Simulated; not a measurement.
# O6Cu2Ge2, PBE: a self-consistent calculation at fixed positions

Program: an electronic-structure code (development build), plane waves with its own PAW datasets. The cell is strained, with displaced atoms. It was generated, and needn't be a real material.

## Input

Lengths are in Å, energies in eV and positions fractional. Keys for the starting density, mixing and convergence are left out.

```yaml
crystal:
  lattice:
    - [4.750206, 0.018601, -0.012601]
    - [0.031092, 7.991618, -0.001571]
    - [-0.007775, -0.00058, 2.977742]
  atoms:
    - { symbol: O, position: [0.214521, 0.075097, 0.483453] }
    - { symbol: O, position: [0.716995, 0.939114, 0.51426] }
    - { symbol: O, position: [0.246083, 0.426237, 0.488098] }
    - { symbol: O, position: [0.766477, 0.562895, 0.507492] }
    - { symbol: Cu, position: [0.522504, 0.966526, 0.936974] }
    - { symbol: Cu, position: [0.517409, 0.490881, 0.979141] }
    - { symbol: Ge, position: [0.055363, 0.262979, 0.502812] }
    - { symbol: Ge, position: [0.963758, 0.729508, 0.490427] }
    - { symbol: O, position: [0.864642, 0.254956, 0.028026] }
    - { symbol: O, position: [0.132608, 0.741972, 0.99029] }
kpoints:
  mp_grid: { grid: [4, 3, 6], shift: [0.0, 0.5, 0.0] }
magnetization:
  spin_polarized: false
scf:
  occupations: { method: fermi_dirac }
  lower_state_search: "off"
hamiltonian:
  pseudopotentials: { kind: paw }
  xc: pbe
basis:
  ecutwfc: 420
```

## Result

- Free energy: -25237.4313 eV per cell, -2523.7431 eV per atom (its zero depends on the PAW datasets)
- Energy extrapolated to zero smearing: -25237.3496 eV per cell
- Valence electrons: 102
- k-points at the start of the run: 38
- Spin: not polarised

Electrons near each atom are the smooth valence density's integral over a sphere (radii in Å: O 0.95, Cu 1.40, Ge 1.40). The spheres may overlap, only waves up to 11 Å⁻¹ are summed, and the values aren't ionic charges.

| Atom | Electrons |
|---|---|
| O 1 | 5.74 |
| O 2 | 5.83 |
| O 3 | 5.89 |
| O 4 | 5.86 |
| Cu 5 | 19.57 |
| Cu 6 | 18.73 |
| Ge 7 | 15.98 |
| Ge 8 | 15.28 |
| O 9 | 5.86 |
| O 10 | 5.92 |

Long-wave Fourier components of the smooth valence density, as the integral over the cell of the density times exp(-iG·r), in electrons:

| h k l | d, Å | Re | Im |
|---|---|---|---|
| 0 1 0 | 7.991 | -3.53 | 1.74 |
| 1 0 0 | 4.750 | -3.18 | 2.89 |
| 1 1 0 | 4.097 | -9.95 | -2.30 |
| 1 -1 0 | 4.069 | 4.75 | 3.41 |
| 0 2 0 | 3.996 | 12.7 | 6.95 |
| 1 2 0 | 3.070 | -51.4 | -4.79 |
| 1 -2 0 | 3.046 | -50.7 | 15.7 |
| 0 0 1 | 2.978 | -0.11 | 6.35 |
| 0 1 -1 | 2.791 | 2.28 | -0.93 |
| 0 1 1 | 2.790 | -1.60 | 6.23 |
| 0 3 0 | 2.664 | 4.03 | 5.55 |
| 1 0 -1 | 2.529 | -35.8 | 11.8 |
| 1 0 1 | 2.517 | -38.2 | -3.41 |
| 1 1 -1 | 2.414 | 19.4 | 2.47 |

This state isn't known to be the ground state.
